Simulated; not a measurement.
# Co4S8Y4, r2SCAN: a self-consistent calculation at fixed positions

Program: an electronic-structure code (development build), plane waves with its own PAW datasets. The cell is a known structure type with other elements put in, at an estimated volume. It was generated, and needn't be a real material.

## Input

Lengths are in Å, energies in eV and positions fractional. Keys for the starting density, mixing and convergence are left out.

```yaml
crystal:
  lattice:
    - [13.43685377, 0.0, 0.0]
    - [0.0, 3.97642221, 0.0]
    - [0.0, 0.0, 6.28324977]
  atoms:
    - { symbol: Co, position: [0.4465, 0.25, 0.3919] }
    - { symbol: Co, position: [0.0535, 0.75, 0.8919] }
    - { symbol: Co, position: [0.9465, 0.25, 0.1081] }
    - { symbol: Co, position: [0.5535, 0.75, 0.6081] }
    - { symbol: S, position: [0.4623, 0.25, 0.7597] }
    - { symbol: S, position: [0.0377, 0.75, 0.2597] }
    - { symbol: S, position: [0.9623, 0.25, 0.7403] }
    - { symbol: S, position: [0.5377, 0.75, 0.2403] }
    - { symbol: "Y", position: [0.13488, 0.25, 0.4925] }
    - { symbol: "Y", position: [0.36512, 0.75, 0.9925] }
    - { symbol: "Y", position: [0.63488, 0.25, 0.0075] }
    - { symbol: "Y", position: [0.86512, 0.75, 0.5075] }
    - { symbol: S, position: [0.2934, 0.25, 0.231] }
    - { symbol: S, position: [0.2066, 0.75, 0.731] }
    - { symbol: S, position: [0.7934, 0.25, 0.269] }
    - { symbol: S, position: [0.7066, 0.75, 0.769] }
kpoints:
  mp_grid: { grid: [2, 5, 3], shift: [0.0, 0.5, 0.5] }
magnetization:
  spin_polarized: false
scf:
  occupations: { method: fermi_dirac }
  lower_state_search: "off"
hamiltonian:
  pseudopotentials: { kind: paw }
  xc: r2scan
basis:
  ecutwfc: 500
```

## Result

- Free energy: -43230.6575 eV per cell, -2701.9161 eV per atom (its zero depends on the PAW datasets)
- Energy extrapolated to zero smearing: -43230.2292 eV per cell
- Valence electrons: 160
- k-points at the start of the run: 12
- Spin: not polarised

Electrons near each atom are the smooth valence density's integral over a sphere (radii in Å: Co 1.39, S 1.32, Y 1.40). The spheres may overlap, only waves up to 11 Å⁻¹ are summed, and the values aren't ionic charges.

| Atom | Electrons |
|---|---|
| Co 1 | 16.47 |
| Co 2 | 16.47 |
| Co 3 | 16.47 |
| Co 4 | 16.47 |
| S 5 | 5.48 |
| S 6 | 5.48 |
| S 7 | 5.48 |
| S 8 | 5.48 |
| Y 9 | 8.84 |
| Y 10 | 8.84 |
| Y 11 | 8.84 |
| Y 12 | 8.84 |
| S 13 | 5.50 |
| S 14 | 5.50 |
| S 15 | 5.50 |
| S 16 | 5.50 |

Long-wave Fourier components of the smooth valence density, as its integral over the cell times exp(-iG·r), in electrons:

| h k l | d, Å | Re | Im |
|---|---|---|---|
| 2 0 0 | 6.718 | 45.6 | 0.00 |
| 1 0 1 | 5.692 | 21.2 | 0.00 |
| 1 0 -1 | 5.692 | 21.2 | 0.00 |
| 2 0 1 | 4.589 | 22.9 | 0.00 |
| 2 0 -1 | 4.589 | -22.9 | 0.00 |
| 3 0 1 | 3.647 | 44.0 | 0.00 |
| 3 0 -1 | 3.647 | 44.0 | 0.00 |
| 2 1 0 | 3.422 | 22.3 | 0.00 |
| 2 -1 0 | 3.422 | -22.3 | 0.00 |
| 0 1 1 | 3.360 | -34.5 | 0.00 |
| 0 1 -1 | 3.360 | 34.5 | 0.00 |
| 4 0 0 | 3.359 | 2.33 | 0.00 |
| 1 1 1 | 3.260 | 28.8 | 0.00 |
| 1 1 -1 | 3.260 | 28.8 | 0.00 |

This state isn't known to be the ground state.
